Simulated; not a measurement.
# Sc4Fe4O12, PBE: a self-consistent calculation at fixed positions

Program: an electronic-structure code (development build), plane waves with its own PAW datasets. The cell is a slab in vacuum. It was generated, and needn't be a real material.

## Input

Lengths are in Å, energies in eV and positions fractional. Keys for the starting density, mixing and convergence are left out.

```yaml
crystal:
  lattice:
    - [5.29071, 0.0, 0.0]
    - [-2.674469, 5.036896, 0.0]
    - [0.0, 0.0, 18.630388]
  atoms:
    - { symbol: Sc, position: [0.459107, 0.446704, 0.149926] }
    - { symbol: Sc, position: [0.82626, 0.169258, 0.38243] }
    - { symbol: Sc, position: [0.754986, 0.087218, 0.03515] }
    - { symbol: Sc, position: [0.136558, 0.800413, 0.266194] }
    - { symbol: Fe, position: [0.163939, 0.86978, 0.102275] }
    - { symbol: Fe, position: [0.524701, 0.597582, 0.334221] }
    - { symbol: Fe, position: [0.854413, 0.234987, 0.217673] }
    - { symbol: Fe, position: [0.221588, 0.950216, 0.451872] }
    - { symbol: O, position: [0.605077, 0.161727, 0.124811] }
    - { symbol: O, position: [0.969547, 0.865263, 0.366605] }
    - { symbol: O, position: [0.209271, 0.24951, 0.052941] }
    - { symbol: O, position: [0.598383, 0.956904, 0.289504] }
    - { symbol: O, position: [0.102316, 0.065028, 0.194111] }
    - { symbol: O, position: [0.474721, 0.789729, 0.428265] }
    - { symbol: O, position: [0.165002, 0.596606, 0.169235] }
    - { symbol: O, position: [0.527645, 0.308804, 0.404487] }
    - { symbol: O, position: [0.747114, 0.696517, 0.076853] }
    - { symbol: O, position: [0.121983, 0.421661, 0.309013] }
    - { symbol: O, position: [0.319103, 0.792627, 0.014598] }
    - { symbol: O, position: [0.695683, 0.507798, 0.247804] }
kpoints:
  mp_grid: { grid: [4, 4, 1], shift: [0.5, 0.0, 0.0] }
magnetization:
  spin_polarized: false
scf:
  occupations: { method: fermi_dirac }
  lower_state_search: "off"
hamiltonian:
  pseudopotentials: { kind: paw }
  xc: pbe
basis:
  ecutwfc: 420
```

## Result

- Free energy: -33278.9813 eV per cell, -1663.9491 eV per atom (its zero depends on the PAW datasets)
- Energy extrapolated to zero smearing: -33278.5500 eV per cell
- Valence electrons: 180
- k-points at the start of the run: 8
- Spin: not polarised

Electrons near each atom are the smooth valence density's integral over a sphere (radii in Å: Sc 1.40, Fe 1.40, O 0.95). The spheres may overlap, only waves up to 11 Å⁻¹ are summed, and the values aren't ionic charges.

| Atom | Electrons |
|---|---|
| Sc 1 | 9.85 |
| Sc 2 | 9.76 |
| Sc 3 | 9.64 |
| Sc 4 | 9.76 |
| Fe 5 | 15.75 |
| Fe 6 | 15.77 |
| Fe 7 | 15.69 |
| Fe 8 | 15.40 |
| O 9 | 5.66 |
| O 10 | 5.62 |
| O 11 | 5.52 |
| O 12 | 5.64 |
| O 13 | 5.64 |
| O 14 | 5.51 |
| O 15 | 5.64 |
| O 16 | 5.52 |
| O 17 | 5.57 |
| O 18 | 5.66 |
| O 19 | 5.47 |
| O 20 | 5.64 |

Long-wave Fourier components of the smooth valence density, as the integral over the cell of the density times exp(-iG·r), in electrons:

| h k l | d, Å | Re | Im |
|---|---|---|---|
| 0 0 1 | 18.630 | 8.84 | -120 |
| 0 0 2 | 9.315 | -11.6 | -2.20 |
| 0 0 3 | 6.210 | 7.18 | -35.6 |
| 0 1 0 | 5.037 | 19.5 | 6.90 |
| 0 1 1 | 4.862 | 0.42 | -5.68 |
| 0 1 -1 | 4.862 | -0.95 | -3.53 |
| 1 -1 0 | 4.695 | -7.12 | -4.64 |
| 1 0 0 | 4.673 | -0.43 | -8.90 |
| 0 0 4 | 4.658 | -10.6 | -3.73 |
| 1 -1 1 | 4.553 | -4.02 | 5.33 |
| 1 -1 -1 | 4.553 | -5.69 | -0.13 |
| 1 0 1 | 4.532 | 9.51 | -2.56 |
| 1 0 -1 | 4.532 | 6.64 | 2.89 |
| 0 1 2 | 4.431 | 18.7 | 7.04 |

This state isn't known to be the ground state. Spin polarisation was switched off, and a magnetic state may lie much lower.
